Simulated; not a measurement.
# Cl4Br2, r2SCAN: a self-consistent calculation at fixed positions

Program: an electronic-structure code (development build), plane waves with its own PAW datasets. The cell is a known structure type with other elements put in, at an estimated volume. It was generated, and needn't be a real material.

## Input

Lengths are in Å, energies in eV and positions fractional. Keys for the starting density, mixing and convergence are left out.

```yaml
crystal:
  lattice:
    - [0.0, 0.0, 5.87941]
    - [5.944649, 0.0, 0.0]
    - [2.972325, 5.515532, -2.939705]
  atoms:
    - { symbol: Cl, position: [0.11171, 0.09529, 0.22342] }
    - { symbol: Cl, position: [0.88829, 0.90471, 0.77658] }
    - { symbol: Cl, position: [0.38829, 0.31871, 0.77658] }
    - { symbol: Cl, position: [0.61171, 0.68129, 0.22342] }
    - { symbol: Br, position: [0.25, 0.0, 0.0] }
    - { symbol: Br, position: [0.75, 0.0, 0.0] }
kpoints:
  mp_grid: { grid: [4, 4, 3], shift: [0.0, 0.5, 0.0] }
magnetization:
  spin_polarized: false
scf:
  occupations: { method: methfessel_paxton, width: 0.0206 }
  lower_state_search: "off"
hamiltonian:
  pseudopotentials: { kind: paw }
  xc: r2scan
basis:
  ecutwfc: 500
```

## Result

- Free energy: -9909.5432 eV per cell, -1651.5905 eV per atom (its zero depends on the PAW datasets)
- Energy extrapolated to zero smearing: -9909.5432 eV per cell
- Valence electrons: 42
- k-points at the start of the run: 24
- Spin: not polarised

Electrons near each atom are the smooth valence density's integral over a sphere (radii in Å: Cl 1.28, Br 1.40). The spheres may overlap, only waves up to 11 Å⁻¹ are summed, and the values aren't ionic charges.

| Atom | Electrons |
|---|---|
| Cl 1 | 6.26 |
| Cl 2 | 6.26 |
| Cl 3 | 6.26 |
| Cl 4 | 6.26 |
| Br 5 | 6.47 |
| Br 6 | 6.47 |

Long-wave Fourier components of the smooth valence density, as its integral over the cell times exp(-iG·r), in electrons:

| h k l | d, Å | Re | Im |
|---|---|---|---|
| 0 0 1 | 5.516 | 14.2 | 0.00 |
| 0 1 1 | 5.233 | 14.6 | 0.00 |
| 0 1 0 | 5.233 | 14.6 | 0.00 |
| 1 1 1 | 3.332 | -14.9 | 0.00 |
| 1 -1 0 | 3.332 | 14.9 | 0.00 |
| 1 -1 -2 | 3.332 | -14.9 | 0.00 |
| 1 1 -1 | 3.332 | 14.9 | 0.00 |
| 0 1 2 | 3.127 | 3.80 | 0.00 |
| 0 1 -1 | 3.127 | 3.80 | 0.00 |
| 0 2 1 | 2.972 | -6.13 | 0.00 |
| 2 0 -1 | 2.940 | 8.13 | 0.00 |
| 0 0 2 | 2.758 | -6.67 | 0.00 |
| 0 2 2 | 2.617 | 2.42 | 0.00 |
| 0 2 0 | 2.617 | 2.42 | 0.00 |

This state isn't known to be the ground state.
